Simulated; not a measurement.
# CaZrO3, a composed functional: a self-consistent calculation at fixed positions

Program: an electronic-structure code (development build), plane waves with its own PAW datasets. The cell is strained, with displaced atoms. It was generated, and needn't be a real material.

## Input

Lengths are in Å, energies in eV and positions fractional. Keys for the starting density, mixing and convergence are left out.

```yaml
crystal:
  lattice:
    - [4.087941, -0.041134, 0.085006]
    - [-0.041134, 4.076793, -0.035302]
    - [0.085006, -0.035302, 3.832506]
  atoms:
    - { symbol: Ca, position: [0.00481, 0.00628, 0.995439] }
    - { symbol: Zr, position: [0.496218, 0.506036, 0.516466] }
    - { symbol: O, position: [0.501845, 0.509926, 0.003043] }
    - { symbol: O, position: [0.9875, 0.497799, 0.502828] }
    - { symbol: O, position: [0.500332, 0.000432, 0.496335] }
kpoints:
  mp_grid: { grid: [5, 5, 5], shift: [0.5, 0.0, 0.5] }
magnetization:
  spin_polarized: false
scf:
  occupations: { method: fermi_dirac }
  lower_state_search: "off"
hamiltonian:
  pseudopotentials: { kind: paw }
  xc:
    exchange: { pbe: { weight: 1.0, kappa: 0.813, mu: 0.2151 } }
    correlation: pbesol
basis:
  ecutwfc: 420
```

## Result

- Free energy: -7720.7785 eV per cell, -1544.1557 eV per atom (its zero depends on the PAW datasets)
- Energy extrapolated to zero smearing: -7720.7785 eV per cell
- Valence electrons: 40
- k-points at the start of the run: 63
- Spin: not polarised

Electrons near each atom are the smooth valence density's integral over a sphere (radii in Å: Ca 1.40, Zr 1.40, O 0.95). The spheres may overlap, only waves up to 11 Å⁻¹ are summed, and the values aren't ionic charges.

| Atom | Electrons |
|---|---|
| Ca 1 | 8.30 |
| Zr 2 | 11.17 |
| O 3 | 5.89 |
| O 4 | 5.77 |
| O 5 | 5.78 |

Long-wave Fourier components of the smooth valence density, as the integral over the cell of the density times exp(-iG·r), in electrons:

| h k l | d, Å | Re | Im |
|---|---|---|---|
| 1 0 0 | 4.085 | -6.24 | 0.09 |
| 0 1 0 | 4.076 | -6.20 | 0.27 |
| 0 0 1 | 3.829 | -5.94 | 0.84 |
| 1 -1 0 | 2.914 | 6.68 | 0.34 |
| 1 1 0 | 2.857 | 6.54 | -1.17 |
| 1 0 1 | 2.855 | 6.50 | -0.50 |
| 0 1 -1 | 2.815 | 6.37 | 0.45 |
| 0 1 1 | 2.767 | 6.22 | -0.57 |
| 1 0 -1 | 2.736 | 6.14 | -0.17 |
| 1 -1 1 | 2.368 | 11.4 | 0.74 |
| 1 1 1 | 2.310 | 11.2 | 0.32 |
| 1 -1 -1 | 2.272 | 11.0 | -0.29 |
| 1 1 -1 | 2.271 | 10.9 | -0.69 |
| 2 0 0 | 2.042 | 16.5 | 0.36 |

This state isn't known to be the ground state.
